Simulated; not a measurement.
# Bi8Te8S4, r2SCAN: a self-consistent calculation at fixed positions

Program: an electronic-structure code (development build), plane waves with its own PAW datasets. The cell is a crystal's, with a point defect. It was generated, and needn't be a real material. It carries a charge of +2 e.

## Input

Lengths are in Å, energies in eV and positions fractional. Keys for the starting density, mixing and convergence are left out.

```yaml
crystal:
  lattice:
    - [0.923465, -6.633317, 3.818973]
    - [1.85215, -4.150199, -7.629206]
    - [9.703174, 4.37114, 0.004263]
  atoms:
    - { symbol: Bi, position: [0.378899, 0.492, 0.187967] }
    - { symbol: Bi, position: [0.385122, 0.025639, 0.122022] }
    - { symbol: Bi, position: [0.863867, 0.212709, 0.145425] }
    - { symbol: Bi, position: [0.904266, 0.728577, 0.151178] }
    - { symbol: Te, position: [0.103443, 0.281578, 0.852424] }
    - { symbol: Bi, position: [0.072582, 0.773654, 0.853078] }
    - { symbol: Bi, position: [0.585873, 0.006644, 0.829536] }
    - { symbol: Bi, position: [0.616822, 0.506996, 0.819434] }
    - { symbol: Bi, position: [0.303583, 0.739988, 0.400806] }
    - { symbol: Te, position: [0.258345, 0.289962, 0.373434] }
    - { symbol: Te, position: [0.769214, 0.014584, 0.338733] }
    - { symbol: Te, position: [0.804585, 0.514692, 0.349857] }
    - { symbol: Te, position: [0.250197, 0.498775, 0.670449] }
    - { symbol: Te, position: [0.180514, 0.00024, 0.602546] }
    - { symbol: Te, position: [0.666326, 0.727714, 0.635304] }
    - { symbol: Te, position: [0.708019, 0.243295, 0.644891] }
    - { symbol: S, position: [0.979109, 0.994094, 0.994606] }
    - { symbol: S, position: [0.997423, 0.527747, 0.994678] }
    - { symbol: S, position: [0.51264, 0.763581, 0.013034] }
    - { symbol: S, position: [0.519932, 0.245577, 0.020971] }
kpoints:
  mp_grid: { grid: [3, 2, 2], shift: [0.0, 0.0, 0.5] }
magnetization:
  spin_polarized: false
scf:
  occupations: { method: fermi_dirac, width: 0.1111 }
  lower_state_search: "off"
hamiltonian:
  pseudopotentials: { kind: paw }
  xc: r2scan
total_charge: 2
basis:
  ecutwfc: 500
```

## Result

- Free energy: -158884.0120 eV per cell, -7944.2006 eV per atom (its zero depends on the PAW datasets)
- Energy extrapolated to zero smearing: -158883.8142 eV per cell
- Valence electrons: 270
- k-points at the start of the run: 6
- Spin: not polarised

Electrons near each atom are the smooth valence density's integral over a sphere (radii in Å: Bi 1.40, Te 1.40, S 1.32). The spheres may overlap, only waves up to 11 Å⁻¹ are summed, and the values aren't ionic charges.

| Atom | Electrons |
|---|---|
| Bi 1 | 12.58 |
| Bi 2 | 12.58 |
| Bi 3 | 12.62 |
| Bi 4 | 12.61 |
| Te 5 | 13.78 |
| Bi 6 | 12.55 |
| Bi 7 | 12.51 |
| Bi 8 | 12.66 |
| Bi 9 | 12.59 |
| Te 10 | 13.89 |
| Te 11 | 13.93 |
| Te 12 | 13.90 |
| Te 13 | 13.92 |
| Te 14 | 13.83 |
| Te 15 | 13.95 |
| Te 16 | 13.85 |
| S 17 | 5.22 |
| S 18 | 5.20 |
| S 19 | 5.08 |
| S 20 | 5.24 |

Long-wave Fourier components of the smooth valence density, as the integral over the cell of the density times exp(-iG·r), in electrons:

| h k l | d, Å | Re | Im |
|---|---|---|---|
| 0 0 1 | 10.321 | 6.79 | 3.86 |
| 0 1 0 | 8.880 | -5.06 | -3.45 |
| 1 0 0 | 7.477 | -1.14 | 2.53 |
| 1 0 -1 | 6.908 | 4.55 | 11.6 |
| 0 1 -1 | 6.737 | 8.78 | -1.39 |
| 0 1 1 | 6.725 | 3.65 | -4.24 |
| 1 1 0 | 5.722 | -0.48 | 5.19 |
| 1 -1 0 | 5.716 | 4.44 | 6.98 |
| 1 1 -1 | 5.458 | -18.1 | 4.56 |
| 1 0 1 | 5.455 | 10.3 | -0.02 |
| 1 -1 -1 | 5.447 | -7.40 | -8.58 |
| 0 0 2 | 5.160 | -31.9 | -1.86 |
| 1 0 -2 | 4.834 | 1.79 | -26.2 |
| 1 -1 1 | 4.649 | -5.94 | -6.09 |

This state isn't known to be the ground state.
